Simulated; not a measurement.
# KHSiGa, PBE: a self-consistent calculation at fixed positions

Program: an electronic-structure code (development build), plane waves with its own PAW datasets. The cell is a known structure type with other elements put in, then strained and with its atoms displaced. It was generated, and needn't be a real material.

## Input

Lengths are in Å, energies in eV and positions fractional. Keys for the starting density, mixing and convergence are left out.

```yaml
crystal:
  lattice:
    - [4.229089, -0.011093, -0.040782]
    - [-2.124152, 3.679718, 0.045296]
    - [-0.049967, 0.035234, 5.198423]
  atoms:
    - { symbol: K, position: [0.01997, 0.015121, 0.938267] }
    - { symbol: H, position: [0.665808, 0.321962, 0.889915] }
    - { symbol: Si, position: [0.344452, 0.619441, 0.472719] }
    - { symbol: Ga, position: [0.672513, 0.37791, 0.534535] }
kpoints:
  mp_grid: { grid: [5, 5, 4], shift: [0.5, 0.5, 0.5] }
magnetization:
  spin_polarized: false
scf:
  occupations: { method: fermi_dirac, width: 0.0324 }
  lower_state_search: "off"
hamiltonian:
  pseudopotentials: { kind: paw }
  xc: pbe
basis:
  ecutwfc: 420
```

## Result

- Free energy: -5971.1863 eV per cell, -1492.7966 eV per atom (its zero depends on the PAW datasets)
- Energy extrapolated to zero smearing: -5971.1775 eV per cell
- Valence electrons: 27
- k-points at the start of the run: 50
- Spin: not polarised

Electrons near each atom are the smooth valence density's integral over a sphere (radii in Å: K 1.40, H 0.66, Si 1.40, Ga 1.40). The spheres may overlap, only waves up to 11 Å⁻¹ are summed, and the values aren't ionic charges.

| Atom | Electrons |
|---|---|
| K 1 | 7.91 |
| H 2 | 0.63 |
| Si 3 | 3.34 |
| Ga 4 | 12.28 |

Long-wave Fourier components of the smooth valence density, as its integral over the cell times exp(-iG·r), in electrons:

| h k l | d, Å | Re | Im |
|---|---|---|---|
| 0 0 1 | 5.197 | -6.32 | 5.25 |
| 0 1 0 | 3.674 | -2.94 | -7.10 |
| 1 -1 0 | 3.673 | 2.41 | -8.78 |
| 1 0 0 | 3.657 | -0.22 | 7.40 |
| 1 -1 -1 | 3.033 | 4.49 | 5.70 |
| 0 1 1 | 3.019 | 13.7 | 4.89 |
| 1 0 -1 | 3.005 | 11.2 | -7.89 |
| 0 1 -1 | 2.981 | 9.43 | 4.09 |
| 1 0 1 | 2.977 | 7.01 | -6.20 |
| 1 -1 1 | 2.967 | 9.34 | 7.97 |
| 0 0 2 | 2.599 | 11.4 | 0.41 |
| 1 -1 -2 | 2.145 | 3.02 | -9.25 |
| 0 1 2 | 2.135 | -4.07 | -0.47 |
| 1 0 -2 | 2.128 | -3.44 | 2.02 |

This state isn't known to be the ground state.
